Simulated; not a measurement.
# CaMg2Sb2Na4Cd2Sn2, r2SCAN: a self-consistent calculation at fixed positions

Program: an electronic-structure code (development build), plane waves with its own PAW datasets. The cell is a stack of two films. It was generated, and needn't be a real material.

## Input

Lengths are in Å, energies in eV and positions fractional. Keys for the starting density, mixing and convergence are left out.

```yaml
crystal:
  lattice:
    - [4.827953, -0.05858, 0.050673]
    - [-2.363243, -4.179393, -0.033487]
    - [0.195076, 0.036231, 18.470686]
  atoms:
    - { symbol: Ca, position: [0.740378, 0.385692, 0.188732] }
    - { symbol: Mg, position: [0.432854, 0.757498, 0.050721] }
    - { symbol: Mg, position: [0.073806, 0.039224, 0.334728] }
    - { symbol: Sb, position: [0.444264, 0.744991, 0.285053] }
    - { symbol: Sb, position: [0.050497, 0.085151, 0.097282] }
    - { symbol: Na, position: [0.070939, 0.845012, 0.917335] }
    - { symbol: Na, position: [0.754904, 0.138263, 0.635711] }
    - { symbol: Na, position: [0.104857, 0.794655, 0.713547] }
    - { symbol: Na, position: [0.784784, 0.176642, 0.438084] }
    - { symbol: Cd, position: [0.463698, 0.451624, 0.821363] }
    - { symbol: Cd, position: [0.4273, 0.522273, 0.518586] }
    - { symbol: Sn, position: [0.162199, 0.800743, 0.525649] }
    - { symbol: Sn, position: [0.780553, 0.22675, 0.830509] }
kpoints:
  mp_grid: { grid: [4, 4, 1], shift: [0.0, 0.5, 0.5] }
magnetization:
  spin_polarized: false
scf:
  occupations: { method: fermi_dirac, width: 0.0303 }
  lower_state_search: "off"
hamiltonian:
  pseudopotentials: { kind: paw }
  xc: r2scan
basis:
  ecutwfc: 500
```

## Result

- Free energy: -53242.2212 eV per cell, -4095.5555 eV per atom (its zero depends on the PAW datasets)
- Energy extrapolated to zero smearing: -53242.2183 eV per cell
- Valence electrons: 164
- k-points at the start of the run: 8
- Spin: not polarised

Electrons near each atom are the smooth valence density's integral over a sphere (radii in Å: Ca 1.40, Mg 1.40, Sb 1.40, Na 1.40, Cd 1.40, Sn 1.40). The spheres may overlap, only waves up to 11 Å⁻¹ are summed, and the values aren't ionic charges.

| Atom | Electrons |
|---|---|
| Ca 1 | 8.36 |
| Mg 2 | 8.75 |
| Mg 3 | 8.78 |
| Sb 4 | 13.21 |
| Sb 5 | 13.22 |
| Na 6 | 8.26 |
| Na 7 | 8.21 |
| Na 8 | 8.23 |
| Na 9 | 8.33 |
| Cd 10 | 18.99 |
| Cd 11 | 18.99 |
| Sn 12 | 12.53 |
| Sn 13 | 12.51 |

Long-wave Fourier components of the smooth valence density, as its integral over the cell times exp(-iG·r), in electrons:

| h k l | d, Å | Re | Im |
|---|---|---|---|
| 0 0 1 | 18.468 | -9.45 | 7.24 |
| 0 0 2 | 9.234 | 2.25 | 7.67 |
| 0 0 3 | 6.156 | -37.6 | -0.41 |
| 0 0 4 | 4.617 | 5.57 | -42.1 |
| 1 0 0 | 4.231 | -8.64 | -9.67 |
| 0 1 0 | 4.208 | 0.21 | 4.94 |
| 1 -1 0 | 4.143 | 7.19 | 11.6 |
| 1 0 1 | 4.139 | 2.68 | 1.27 |
| 1 0 -1 | 4.110 | 9.98 | 8.80 |
| 0 1 -1 | 4.106 | -1.37 | 8.71 |
| 0 1 1 | 4.099 | 13.4 | -20.1 |
| 1 -1 1 | 4.061 | 21.0 | -9.33 |
| 1 -1 -1 | 4.026 | -7.13 | -4.80 |
| 1 0 2 | 3.870 | 0.39 | -22.6 |

This state isn't known to be the ground state.
